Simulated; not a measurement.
# NdCo3, a composed functional: a self-consistent calculation at fixed positions

Program: an electronic-structure code (development build), plane waves with its own PAW datasets. The cell is a known structure type with other elements put in, at an estimated volume. It was generated, and needn't be a real material.

## Input

Lengths are in Å, energies in eV and positions fractional. Keys for the starting density, mixing and convergence are left out.

```yaml
crystal:
  lattice:
    - [3.920371, 0.0, 0.0]
    - [0.0, 3.920371, 0.0]
    - [0.0, 0.0, 3.920371]
  atoms:
    - { symbol: Nd, position: [0.0, 0.0, 0.0] }
    - { symbol: Co, position: [0.0, 0.5, 0.5] }
    - { symbol: Co, position: [0.5, 0.0, 0.5] }
    - { symbol: Co, position: [0.5, 0.5, 0.0] }
kpoints:
  mp_grid: { grid: [3, 3, 3], shift: [0, 0, 0] }
magnetization:
  spin_polarized: false
scf:
  occupations: { method: fermi_dirac }
hamiltonian:
  pseudopotentials: { kind: paw }
  xc:
    exchange: pbe
    correlation: pbe
    exx: [{ coeff: 0.286, omega: 0.872 }, { coeff: 0.14 }]
basis:
  ecutwfc: 420
```

## Result

The hybrid ran on the mesh above. Its free energy and density were then corrected to a 5×5×5 mesh, by adding the change that a PBE run showed between the two meshes.

- Free energy: -22699.2799 eV per cell, -5674.8200 eV per atom (its zero depends on the PAW datasets)
- Valence electrons: 65
- Spin: not polarised

Electrons near each atom are the smooth valence density's integral over a sphere (radii in Å: Nd 1.40, Co 1.39). The spheres may overlap, only waves up to 11 Å⁻¹ are summed, and the values aren't ionic charges.

| Atom | Electrons |
|---|---|
| Nd 1 | 11.70 |
| Co 2 | 16.63 |
| Co 3 | 16.61 |
| Co 4 | 16.61 |

Long-wave Fourier components of the smooth valence density, as its integral over the cell times exp(-iG·r), in electrons:

| h k l | d, Å | Re | Im |
|---|---|---|---|
| 0 0 1 | 3.920 | -5.56 | 0.00 |
| 0 1 0 | 3.920 | -5.56 | 0.00 |
| 1 0 0 | 3.920 | -5.57 | 0.00 |
| 0 1 1 | 2.772 | -6.35 | 0.00 |
| 0 1 -1 | 2.772 | -6.35 | 0.00 |
| 1 0 1 | 2.772 | -6.35 | 0.00 |
| 1 0 -1 | 2.772 | -6.35 | 0.00 |
| 1 1 0 | 2.772 | -6.35 | 0.00 |
| 1 -1 0 | 2.772 | -6.35 | 0.00 |
| 1 1 1 | 2.263 | 35.7 | 0.00 |
| 1 1 -1 | 2.263 | 35.7 | 0.00 |
| 1 -1 1 | 2.263 | 35.7 | 0.00 |
| 1 -1 -1 | 2.263 | 35.7 | 0.00 |
| 0 0 2 | 1.960 | 31.0 | 0.00 |

This state isn't known to be the ground state.
